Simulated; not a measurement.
# BaSnAg2Se4, PBE: a self-consistent calculation at fixed positions

Program: an electronic-structure code (development build), plane waves with its own PAW datasets. The cell is a known structure type with other elements put in, at an estimated volume. It was generated, and needn't be a real material.

## Input

Lengths are in Å, energies in eV and positions fractional. Keys for the starting density, mixing and convergence are left out.

```yaml
crystal:
  lattice:
    - [-3.63642, 4.141549, 3.497127]
    - [3.63642, -4.141549, 3.497127]
    - [3.63642, 4.141549, -3.497127]
  atoms:
    - { symbol: Ba, position: [0.0, 0.0, 0.0] }
    - { symbol: Sn, position: [0.5, 0.0, 0.5] }
    - { symbol: Ag, position: [0.2041, 0.5, 0.7041] }
    - { symbol: Ag, position: [0.7959, 0.5, 0.2959] }
    - { symbol: Se, position: [0.5335, 0.3959, 0.5262] }
    - { symbol: Se, position: [0.8697, 0.0073, 0.4738] }
    - { symbol: Se, position: [0.4665, 0.9927, 0.8624] }
    - { symbol: Se, position: [0.1303, 0.6041, 0.1376] }
kpoints:
  mp_grid: { grid: [4, 4, 4], shift: [0.0, 0.0, 0.0] }
magnetization:
  spin_polarized: false
scf:
  occupations: { method: fermi_dirac }
  lower_state_search: "off"
hamiltonian:
  pseudopotentials: { kind: paw }
  xc: pbe
basis:
  ecutwfc: 420
```

## Result

- Free energy: -49036.5213 eV per cell, -6129.5652 eV per atom (its zero depends on the PAW datasets)
- Energy extrapolated to zero smearing: -49036.5191 eV per cell
- Valence electrons: 126
- k-points at the start of the run: 18
- Spin: not polarised

Electrons near each atom are the smooth valence density's integral over a sphere (radii in Å: Ba 1.40, Sn 1.40, Ag 1.40, Se 1.40). The spheres may overlap, only waves up to 11 Å⁻¹ are summed, and the values aren't ionic charges.

| Atom | Electrons |
|---|---|
| Ba 1 | 7.33 |
| Sn 2 | 12.55 |
| Ag 3 | 18.05 |
| Ag 4 | 18.05 |
| Se 5 | 15.17 |
| Se 6 | 15.17 |
| Se 7 | 15.17 |
| Se 8 | 15.17 |

Long-wave Fourier components of the smooth valence density, as its integral over the cell times exp(-iG·r), in electrons:

| h k l | d, Å | Re | Im |
|---|---|---|---|
| 0 0 1 | 5.465 | -23.6 | 0.00 |
| 1 -1 0 | 5.465 | -23.6 | 0.00 |
| 0 1 -1 | 5.344 | -3.47 | 0.00 |
| 1 0 0 | 5.344 | -3.47 | 0.00 |
| 0 1 0 | 5.041 | -9.29 | 0.00 |
| 1 0 -1 | 5.041 | -9.29 | 0.00 |
| 1 -1 1 | 4.141 | -36.4 | 0.00 |
| 1 -1 -1 | 3.636 | 5.15 | 0.00 |
| 1 1 -1 | 3.497 | 2.13 | 0.00 |
| 0 1 -2 | 3.200 | 32.0 | -34.9 |
| 1 0 1 | 3.200 | 32.0 | -34.9 |
| 1 -2 1 | 3.200 | 32.0 | -34.9 |
| 2 -1 0 | 3.200 | 32.0 | 34.9 |
| 0 1 1 | 3.006 | 7.44 | 23.5 |

This state isn't known to be the ground state.
